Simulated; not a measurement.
# BO6Li2Cd2, r2SCAN with spin-orbit coupling: a self-consistent calculation at fixed positions

Program: an electronic-structure code (development build), plane waves with its own PAW datasets. The cell is a crystal's, with a point defect. It was generated, and needn't be a real material.

## Input

Lengths are in Å, energies in eV and positions fractional. Keys for the starting density, mixing and convergence are left out.

```yaml
crystal:
  lattice:
    - [1.995769, 3.966178, 2.59296]
    - [6.092153, 0.005251, 0.029391]
    - [-0.058026, 0.114312, -5.146767]
  atoms:
    - { symbol: B, position: [0.195635, 0.7301, 0.925024] }
    - { symbol: O, position: [0.364615, 0.827265, 0.852796] }
    - { symbol: O, position: [0.614661, 0.188799, 0.130669] }
    - { symbol: O, position: [0.27836, 0.703764, 0.214442] }
    - { symbol: O, position: [0.754753, 0.295649, 0.78088] }
    - { symbol: Li, position: [0.427769, 0.324748, 0.370287] }
    - { symbol: Li, position: [0.580939, 0.659776, 0.647731] }
    - { symbol: Cd, position: [0.143358, 0.234614, 0.712893] }
    - { symbol: Cd, position: [0.854425, 0.765996, 0.276469] }
    - { symbol: O, position: [0.032825, 0.323964, 0.282444] }
    - { symbol: O, position: [0.961037, 0.679796, 0.717662] }
kpoints:
  mp_grid: { grid: [5, 4, 4], shift: [0.5, 0.0, 0.5] }
magnetization:
  noncollinear: true
  spin_orbit: true
scf:
  occupations: { method: fermi_dirac, width: 0.0716 }
hamiltonian:
  pseudopotentials: { kind: paw_fr }
  xc: r2scan
basis:
  ecutwfc: 500
```

## Result

- Free energy: -20495.6003 eV per cell, -1863.2364 eV per atom (its zero depends on the PAW datasets)
- Energy extrapolated to zero smearing: -20495.5257 eV per cell
- Valence electrons: 85
- k-points at the start of the run: 40
- Spin: spinor wavefunctions, with every site's spin moment under 0.01 μB

Electrons near each atom are the smooth valence density's integral over a sphere (radii in Å: B 1.15, O 0.95, Li 1.40, Cd 1.40). The spheres may overlap, only waves up to 11 Å⁻¹ are summed, and the values aren't ionic charges.

| Atom | Electrons |
|---|---|
| B 1 | 5.78 |
| O 2 | 5.87 |
| O 3 | 5.42 |
| O 4 | 5.92 |
| O 5 | 5.45 |
| Li 6 | 3.86 |
| Li 7 | 3.92 |
| Cd 8 | 18.90 |
| Cd 9 | 18.75 |
| O 10 | 5.46 |
| O 11 | 5.98 |

Long-wave Fourier components of the smooth valence density, as its integral over the cell times exp(-iG·r), in electrons:

| h k l | d, Å | Re | Im |
|---|---|---|---|
| 0 1 0 | 5.470 | -2.64 | 1.96 |
| 0 0 1 | 4.374 | -0.79 | 1.18 |
| 1 0 -1 | 4.297 | -25.0 | -2.30 |
| 1 1 0 | 4.255 | -14.1 | -0.39 |
| 1 0 0 | 4.021 | 18.0 | -1.65 |
| 1 1 -1 | 3.894 | -14.3 | 0.55 |
| 0 1 1 | 3.854 | 23.6 | 2.55 |
| 0 1 -1 | 3.100 | -14.6 | 1.70 |
| 1 -1 -1 | 3.025 | -8.06 | 0.31 |
| 1 2 0 | 2.942 | -16.7 | 1.22 |
| 0 2 0 | 2.735 | -45.0 | 0.20 |
| 1 -1 0 | 2.719 | 5.91 | -0.48 |
| 1 2 -1 | 2.630 | 9.17 | 0.76 |
| 1 1 1 | 2.590 | 28.6 | 1.41 |

A later search on this cell and these settings reached a state 97 meV per atom lower, so the state above isn't the ground state.
